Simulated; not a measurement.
# S4Cr2Cu2, r2SCAN: a self-consistent calculation at fixed positions

Program: an electronic-structure code (development build), plane waves with its own PAW datasets. The cell is strained, with displaced atoms. It was generated, and needn't be a real material.

## Input

Lengths are in Å, energies in eV and positions fractional. Keys for the starting density, mixing and convergence are left out.

```yaml
crystal:
  lattice:
    - [5.324928, 3.02594, -0.02629]
    - [-1.750705, 2.983901, -0.018798]
    - [1.768228, 0.965649, 6.272611]
  atoms:
    - { symbol: S, position: [0.236196, 0.504535, 0.752629] }
    - { symbol: S, position: [0.741227, 0.903674, 0.776545] }
    - { symbol: Cr, position: [0.131483, 0.061666, 0.619324] }
    - { symbol: Cr, position: [0.615469, 0.551088, 0.552918] }
    - { symbol: S, position: [0.371387, 0.426529, 0.313025] }
    - { symbol: S, position: [0.850259, 0.052165, 0.388332] }
    - { symbol: Cu, position: [0.994878, 0.029758, 0.040796] }
    - { symbol: Cu, position: [0.522973, 0.43579, 0.025828] }
kpoints:
  mp_grid: { grid: [3, 5, 3], shift: [0.5, 0.5, 0.0] }
magnetization:
  spin_polarized: true
scf:
  occupations: { method: fermi_dirac }
hamiltonian:
  pseudopotentials: { kind: paw }
  xc: r2scan
basis:
  ecutwfc: 500
```

## Result

- Free energy: -23651.8339 eV per cell, -2956.4792 eV per atom (its zero depends on the PAW datasets)
- Energy extrapolated to zero smearing: -23651.8032 eV per cell
- Valence electrons: 90
- k-points at the start of the run: 23
- Spin: collinear
- Total spin moment of the cell: about 0.2 μB

Electrons near each atom are the smooth valence density's integral over a sphere (radii in Å: S 1.32, Cr 1.40, Cu 1.40). The spheres may overlap, only waves up to 11 Å⁻¹ are summed, and the values aren't ionic charges. The spin moments are the program's own, from other spheres that don't overlap.

| Atom | Electrons | Spin moment, μB |
|---|---|---|
| S 1 | 5.90 | 0.01 |
| S 2 | 5.61 | 0.03 |
| Cr 3 | 13.89 | -2.14 |
| Cr 4 | 13.66 | 2.45 |
| S 5 | 5.88 | 0.01 |
| S 6 | 5.58 | -0.05 |
| Cu 7 | 18.39 | -0.03 |
| Cu 8 | 18.99 | 0.03 |

Long-wave Fourier components of the smooth valence density, as the integral over the cell of the density times exp(-iG·r), in electrons:

| h k l | d, Å | Re | Im |
|---|---|---|---|
| 0 0 1 | 6.281 | 8.76 | 7.21 |
| 1 0 0 | 5.839 | -1.07 | 2.60 |
| 1 0 1 | 5.114 | 4.78 | 3.43 |
| 1 0 -1 | 3.750 | -1.58 | -0.80 |
| 0 1 0 | 3.459 | 0.34 | -10.1 |
| 1 0 2 | 3.197 | -8.58 | 4.64 |
| 0 0 2 | 3.140 | 28.1 | -21.8 |
| 0 1 -1 | 3.044 | 5.46 | -8.77 |
| 2 0 1 | 3.018 | 41.5 | -1.28 |
| 0 1 1 | 3.016 | -1.27 | -5.49 |
| 1 -1 0 | 2.989 | 48.0 | -3.78 |
| 1 1 0 | 2.963 | 37.2 | -6.76 |
| 2 0 0 | 2.920 | 22.6 | -17.3 |
| 1 -1 1 | 2.889 | 11.5 | 1.48 |

This state isn't known to be the ground state.
